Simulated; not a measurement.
# Pt4Sb4Mn4, PBE: a self-consistent calculation at fixed positions

Program: an electronic-structure code (development build), plane waves with its own PAW datasets. The cell is strained, with displaced atoms. It was generated, and needn't be a real material.

## Input

Lengths are in Å, energies in eV and positions fractional. Keys for the starting density, mixing and convergence are left out.

```yaml
crystal:
  lattice:
    - [-6.22857, -0.078888, -0.023381]
    - [0.023381, -0.03789, 6.279226]
    - [3.204864, 6.288254, 3.113414]
  atoms:
    - { symbol: Pt, position: [0.874918, 0.092243, 0.285365] }
    - { symbol: Pt, position: [0.358497, 0.544221, 0.259066] }
    - { symbol: Pt, position: [0.626714, 0.921708, 0.731338] }
    - { symbol: Pt, position: [0.092545, 0.360578, 0.728458] }
    - { symbol: Sb, position: [0.974657, 0.041257, 0.974462] }
    - { symbol: Sb, position: [0.485212, 0.487277, 0.010744] }
    - { symbol: Sb, position: [0.770128, 0.692678, 0.527122] }
    - { symbol: Sb, position: [0.334156, 0.227365, 0.565734] }
    - { symbol: Mn, position: [0.730937, 0.264059, 0.478034] }
    - { symbol: Mn, position: [0.293805, 0.726718, 0.505991] }
    - { symbol: Mn, position: [0.000339, 0.511943, 0.012122] }
    - { symbol: Mn, position: [0.515257, 0.992636, 0.03514] }
kpoints:
  mp_grid: { grid: [3, 3, 3], shift: [0.5, 0.0, 0.5] }
magnetization:
  spin_polarized: false
scf:
  occupations: { method: fermi_dirac }
  lower_state_search: "off"
hamiltonian:
  pseudopotentials: { kind: paw }
  xc: pbe
basis:
  ecutwfc: 420
```

## Result

- Free energy: -91617.0753 eV per cell, -7634.7563 eV per atom (its zero depends on the PAW datasets)
- Energy extrapolated to zero smearing: -91616.5717 eV per cell
- Valence electrons: 192
- k-points at the start of the run: 14
- Spin: not polarised

Electrons near each atom are the smooth valence density's integral over a sphere (radii in Å: Pt 1.40, Sb 1.40, Mn 1.40). The spheres may overlap, only waves up to 11 Å⁻¹ are summed, and the values aren't ionic charges.

| Atom | Electrons |
|---|---|
| Pt 1 | 16.96 |
| Pt 2 | 17.35 |
| Pt 3 | 17.44 |
| Pt 4 | 17.33 |
| Sb 5 | 13.19 |
| Sb 6 | 13.12 |
| Sb 7 | 13.27 |
| Sb 8 | 13.67 |
| Mn 9 | 14.66 |
| Mn 10 | 14.11 |
| Mn 11 | 14.33 |
| Mn 12 | 14.16 |

Long-wave Fourier components of the smooth valence density, as its integral over the cell times exp(-iG·r), in electrons:

| h k l | d, Å | Re | Im |
|---|---|---|---|
| 0 0 1 | 6.266 | -7.60 | 3.36 |
| 0 1 0 | 5.641 | -4.26 | -12.2 |
| 1 0 -1 | 5.634 | 6.64 | -6.12 |
| 0 1 1 | 5.586 | 4.57 | 6.43 |
| 1 0 0 | 5.521 | -6.64 | 5.54 |
| 1 -1 -1 | 4.439 | 0.47 | 10.2 |
| 1 1 0 | 4.404 | -0.78 | 14.0 |
| 1 1 -1 | 3.649 | -16.5 | 49.9 |
| 1 -1 -2 | 3.638 | -6.21 | -48.2 |
| 1 -1 0 | 3.606 | -5.71 | 44.7 |
| 1 1 1 | 3.559 | 1.54 | -46.6 |
| 1 0 -2 | 3.510 | 1.66 | -8.17 |
| 0 1 -1 | 3.498 | 1.10 | -5.62 |
| 0 1 2 | 3.458 | -4.90 | 10.5 |

This state isn't known to be the ground state.
